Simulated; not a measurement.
# S4LuBi2I, PBEsol: a self-consistent calculation at fixed positions

Program: an electronic-structure code (development build), plane waves with its own PAW datasets. The cell is a known structure type with other elements put in, then strained and with its atoms displaced. It was generated, and needn't be a real material.

## Input

Lengths are in Å, energies in eV and positions fractional. Keys for the starting density, mixing and convergence are left out.

```yaml
crystal:
  lattice:
    - [4.353737, -0.017238, 0.008585]
    - [-0.017238, 4.259488, -0.079088]
    - [0.021002, -0.193465, 10.914035]
  atoms:
    - { symbol: S, position: [0.460598, 0.004139, 0.871094] }
    - { symbol: S, position: [0.003399, 0.491704, 0.855391] }
    - { symbol: S, position: [0.492521, 0.997905, 0.135057] }
    - { symbol: S, position: [0.988464, 0.511216, 0.137534] }
    - { symbol: Lu, position: [0.001815, 0.999062, 0.992579] }
    - { symbol: Bi, position: [0.491378, 0.478364, 0.739639] }
    - { symbol: Bi, position: [0.491524, 0.478063, 0.262937] }
    - { symbol: I, position: [0.997064, 0.985226, 0.494834] }
kpoints:
  mp_grid: { grid: [4, 4, 2], shift: [0.0, 0.5, 0.5] }
magnetization:
  spin_polarized: false
scf:
  occupations: { method: fermi_dirac, width: 0.1362 }
  lower_state_search: "off"
hamiltonian:
  pseudopotentials: { kind: paw }
  xc: pbesol
basis:
  ecutwfc: 420
```

## Result

- Free energy: -50071.6148 eV per cell, -6258.9519 eV per atom (its zero depends on the PAW datasets)
- Energy extrapolated to zero smearing: -50071.5829 eV per cell
- Valence electrons: 96
- k-points at the start of the run: 16
- Spin: not polarised

Electrons near each atom are the smooth valence density's integral over a sphere (radii in Å: S 1.32, Lu 1.40, Bi 1.40, I 1.40). The spheres may overlap, only waves up to 11 Å⁻¹ are summed, and the values aren't ionic charges.

| Atom | Electrons |
|---|---|
| S 1 | 5.62 |
| S 2 | 5.61 |
| S 3 | 5.55 |
| S 4 | 5.52 |
| Lu 5 | 23.23 |
| Bi 6 | 12.84 |
| Bi 7 | 12.83 |
| I 8 | 15.02 |

Long-wave Fourier components of the smooth valence density, as its integral over the cell times exp(-iG·r), in electrons:

| h k l | d, Å | Re | Im |
|---|---|---|---|
| 0 0 1 | 10.909 | 20.5 | 0.60 |
| 0 0 2 | 5.454 | 9.81 | 3.27 |
| 1 0 0 | 4.354 | 12.5 | -2.12 |
| 0 1 0 | 4.257 | 12.5 | -1.51 |
| 1 0 1 | 4.049 | 9.46 | -0.20 |
| 1 0 -1 | 4.038 | 7.75 | -1.84 |
| 0 1 -1 | 4.016 | 8.74 | -1.13 |
| 0 1 1 | 3.918 | 9.68 | -0.54 |
| 0 0 3 | 3.636 | -0.63 | 1.33 |
| 0 1 -2 | 3.417 | 47.2 | 1.28 |
| 1 0 2 | 3.409 | 47.3 | 3.16 |
| 1 0 -2 | 3.397 | 45.2 | -1.20 |
| 0 1 2 | 3.299 | 46.9 | 5.59 |
| 1 -1 0 | 3.056 | 32.7 | -3.45 |

This state isn't known to be the ground state.
